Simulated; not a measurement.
# W2Li2O8Ni, PBE +U: a self-consistent calculation at fixed positions

Program: an electronic-structure code (development build), plane waves with its own PAW datasets. The cell is a slab in vacuum. It was generated, and needn't be a real material.

## Input

Lengths are in Å, energies in eV and positions fractional. Keys for the starting density, mixing and convergence are left out.

```yaml
crystal:
  lattice:
    - [5.040497, 0.0, 0.0]
    - [-2.223973, -9.238214, 0.0]
    - [0.0, 0.0, 15.683304]
  symmetry: { detect: false, time_reversal: true }
  atoms:
    - { symbol: W, position: [0.108328, 0.944781, 0.119114], spin: 1.0 }
    - { symbol: W, position: [0.478828, 0.739131, 0.176501], spin: 1.0 }
    - { symbol: Li, position: [0.878335, 0.515083, 0.110963] }
    - { symbol: Li, position: [0.710497, 0.174006, 0.18534] }
    - { symbol: O, position: [0.957135, 0.95477, 0.01792] }
    - { symbol: O, position: [0.899693, 0.275498, 0.082577] }
    - { symbol: O, position: [0.330943, 0.115498, 0.133921] }
    - { symbol: O, position: [0.267948, 0.557238, 0.161534] }
    - { symbol: O, position: [0.515357, 0.395212, 0.029926] }
    - { symbol: O, position: [0.355744, 0.829021, 0.073044] }
    - { symbol: O, position: [0.789728, 0.964336, 0.18677] }
    - { symbol: O, position: [0.790895, 0.710003, 0.105258] }
    - { symbol: Ni, position: [0.287347, 0.332257, 0.150762], spin: 2.0 }
kpoints:
  mp_grid: { grid: [4, 2, 1], shift: [0.0, 0.5, 0.0] }
magnetization:
  spin_polarized: true
scf:
  occupations: { method: fermi_dirac }
  lower_state_search: standard
hamiltonian:
  pseudopotentials: { kind: paw }
  xc: pbe
  hubbard:
    projectors: all-electron-ortho-atomic
    sites: [{ species: Ni, l: d, u_eff: 3.03 }]
basis:
  ecutwfc: 420
```

## Result

- Free energy: -31548.8548 eV per cell, -2426.8350 eV per atom (its zero depends on the PAW datasets)
- Energy extrapolated to zero smearing: -31548.7832 eV per cell
- Valence electrons: 100
- k-points at the start of the run: 4
- Spin: collinear
- Total spin moment of the cell: about 2.0 μB

Electrons near each atom are the smooth valence density's integral over a sphere (radii in Å: W 1.40, Li 1.40, O 0.95, Ni 1.38). The spheres may overlap, only waves up to 11 Å⁻¹ are summed, and the values aren't ionic charges. The spin moments are the program's own, from other spheres that don't overlap.

| Atom | Electrons | Spin moment, μB |
|---|---|---|
| W 1 | 13.42 | -0.02 |
| W 2 | 12.61 | -0.37 |
| Li 3 | 2.84 | 0.00 |
| Li 4 | 2.94 | 0.00 |
| O 5 | 5.59 | -0.05 |
| O 6 | 5.33 | 0.73 |
| O 7 | 5.77 | 0.02 |
| O 8 | 5.69 | 0.04 |
| O 9 | 5.19 | 1.27 |
| O 10 | 5.62 | -0.04 |
| O 11 | 5.64 | -0.01 |
| O 12 | 5.55 | -0.08 |
| Ni 13 | 17.05 | 1.36 |

Eigenvalues of the Hubbard occupation matrices (spin up; spin down):

- Ni 13 3d: 0.98 0.99 0.99 1.00 1.00; 0.18 0.46 0.98 0.98 0.99

Long-wave Fourier components of the smooth valence density, as the integral over the cell of the density times exp(-iG·r), in electrons:

| h k l | d, Å | Re | Im |
|---|---|---|---|
| 0 0 1 | 15.683 | 66.3 | -65.9 |
| 0 1 0 | 9.238 | 7.25 | 2.42 |
| 0 1 1 | 7.960 | 7.87 | -3.11 |
| 0 1 -1 | 7.960 | 3.09 | 3.57 |
| 0 0 2 | 7.842 | -1.31 | -76.5 |
| 0 1 2 | 5.978 | 2.89 | -5.78 |
| 0 1 -2 | 5.978 | 2.12 | 1.60 |
| 0 0 3 | 5.228 | -42.4 | -34.8 |
| 1 0 0 | 4.901 | -4.35 | -18.1 |
| 1 -1 0 | 4.821 | 23.3 | 8.01 |
| 1 0 1 | 4.678 | -14.5 | -4.81 |
| 1 0 -1 | 4.678 | 15.5 | -17.0 |
| 0 2 0 | 4.619 | -6.65 | 21.3 |
| 1 -1 1 | 4.609 | 27.1 | -14.9 |

This state isn't known to be the ground state.
